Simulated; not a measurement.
# Ta2Al2B2, r2SCAN: a self-consistent calculation at fixed positions

Program: an electronic-structure code (development build), plane waves with its own PAW datasets. The cell is a known structure type with other elements put in, then strained and with its atoms displaced. It was generated, and needn't be a real material.

## Input

Lengths are in Å, energies in eV and positions fractional. Keys for the starting density, mixing and convergence are left out.

```yaml
crystal:
  lattice:
    - [3.153832, 0.10928, 0.047692]
    - [1.339014, -7.173619, 0.022907]
    - [-0.046059, -0.000417, -2.967489]
  atoms:
    - { symbol: Ta, position: [0.028858, 0.827997, 0.797487] }
    - { symbol: Ta, position: [0.922025, 0.161577, 0.264204] }
    - { symbol: Al, position: [0.300296, 0.39826, 0.735854] }
    - { symbol: Al, position: [0.69567, 0.605715, 0.230542] }
    - { symbol: B, position: [0.436773, 0.066295, 0.816301] }
    - { symbol: B, position: [0.474877, 0.925003, 0.253913] }
kpoints:
  mp_grid: { grid: [6, 3, 6], shift: [0.5, 0.5, 0.5] }
magnetization:
  spin_polarized: false
scf:
  occupations: { method: fermi_dirac, width: 0.0285 }
  lower_state_search: "off"
hamiltonian:
  pseudopotentials: { kind: paw }
  xc: r2scan
basis:
  ecutwfc: 500
```

## Result

- Free energy: -21283.8748 eV per cell, -3547.3125 eV per atom (its zero depends on the PAW datasets)
- Energy extrapolated to zero smearing: -21283.8708 eV per cell
- Valence electrons: 38
- k-points at the start of the run: 54
- Spin: not polarised

Electrons near each atom are the smooth valence density's integral over a sphere (radii in Å: Ta 1.40, Al 1.40, B 1.15). The spheres may overlap, only waves up to 11 Å⁻¹ are summed, and the values aren't ionic charges.

| Atom | Electrons |
|---|---|
| Ta 1 | 11.97 |
| Ta 2 | 11.91 |
| Al 3 | 2.53 |
| Al 4 | 2.68 |
| B 5 | 3.67 |
| B 6 | 3.69 |

Long-wave Fourier components of the smooth valence density, as its integral over the cell times exp(-iG·r), in electrons:

| h k l | d, Å | Re | Im |
|---|---|---|---|
| 0 1 0 | 7.216 | 12.5 | 0.56 |
| 0 2 0 | 3.608 | -5.30 | -0.42 |
| 1 0 0 | 3.119 | 9.78 | 1.18 |
| 1 1 0 | 3.033 | 7.01 | 1.05 |
| 0 0 1 | 2.966 | 2.00 | -0.40 |
| 0 1 -1 | 2.745 | 9.57 | 2.36 |
| 0 1 1 | 2.742 | -7.51 | 1.30 |
| 1 -1 0 | 2.719 | 0.69 | -0.29 |
| 1 2 0 | 2.556 | -3.14 | -0.99 |
| 0 3 0 | 2.405 | -9.13 | -0.94 |
| 0 2 -1 | 2.293 | 5.96 | 1.54 |
| 0 2 1 | 2.290 | -6.49 | 0.76 |
| 1 -2 0 | 2.203 | -6.95 | -0.74 |
| 1 0 -1 | 2.183 | -2.08 | -0.89 |

This state isn't known to be the ground state.
